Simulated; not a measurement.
# IBi2TmO4, PBE: a self-consistent calculation at fixed positions

Program: an electronic-structure code (development build), plane waves with its own PAW datasets. The cell is disordered. It was generated, and needn't be a real material.

## Input

Lengths are in Å, energies in eV and positions fractional. Keys for the starting density, mixing and convergence are left out.

```yaml
crystal:
  lattice:
    - [5.508766, 0.331368, 1.095624]
    - [-0.861192, 5.324983, 0.298553]
    - [0.644271, 0.841972, 5.444308]
  atoms:
    - { symbol: I, position: [0.117356, 0.264654, 0.308704] }
    - { symbol: Bi, position: [0.198442, 0.617595, 0.790632] }
    - { symbol: Bi, position: [0.769387, 0.608577, 0.557703] }
    - { symbol: Tm, position: [0.820061, 0.05427, 0.941235] }
    - { symbol: O, position: [0.327244, 0.086061, 0.933854] }
    - { symbol: O, position: [0.331095, 0.88672, 0.30587] }
    - { symbol: O, position: [0.488089, 0.580717, 0.257093] }
    - { symbol: O, position: [0.52725, 0.22473, 0.371638] }
kpoints:
  mp_grid: { grid: [4, 4, 4], shift: [0.5, 0.0, 0.0] }
magnetization:
  spin_polarized: false
scf:
  occupations: { method: fermi_dirac }
  lower_state_search: "off"
hamiltonian:
  pseudopotentials: { kind: paw }
  xc: pbe
basis:
  ecutwfc: 420
```

## Result

- Free energy: -47475.9104 eV per cell, -5934.4888 eV per atom (its zero depends on the PAW datasets)
- Energy extrapolated to zero smearing: -47475.6408 eV per cell
- Valence electrons: 94
- k-points at the start of the run: 32
- Spin: not polarised

Electrons near each atom are the smooth valence density's integral over a sphere (radii in Å: I 1.40, Bi 1.40, Tm 1.40, O 0.95). The spheres may overlap, only waves up to 11 Å⁻¹ are summed, and the values aren't ionic charges.

| Atom | Electrons |
|---|---|
| I 1 | 14.98 |
| Bi 2 | 12.70 |
| Bi 3 | 12.75 |
| Tm 4 | 20.70 |
| O 5 | 5.37 |
| O 6 | 5.34 |
| O 7 | 5.34 |
| O 8 | 5.33 |

Long-wave Fourier components of the smooth valence density, as its integral over the cell times exp(-iG·r), in electrons:

| h k l | d, Å | Re | Im |
|---|---|---|---|
| 1 0 0 | 5.277 | 7.78 | -0.11 |
| 0 1 0 | 5.244 | 4.45 | -7.20 |
| 0 0 1 | 5.131 | 4.44 | -2.66 |
| 1 0 1 | 4.518 | -4.22 | 11.1 |
| 0 1 1 | 4.166 | 8.98 | -6.63 |
| 1 -1 0 | 4.048 | 3.77 | 15.3 |
| 1 1 1 | 3.538 | -2.28 | 24.5 |
| 1 1 0 | 3.460 | 2.04 | 2.02 |
| 1 -1 1 | 3.318 | -3.85 | 9.73 |
| 0 1 -1 | 3.314 | 34.5 | -4.90 |
| 1 0 -1 | 3.182 | 14.4 | -3.43 |
| 1 -1 -1 | 3.055 | -4.33 | 27.3 |
| 2 0 1 | 2.754 | -16.4 | -3.69 |
| 1 0 2 | 2.692 | 9.89 | 28.1 |

This state isn't known to be the ground state.
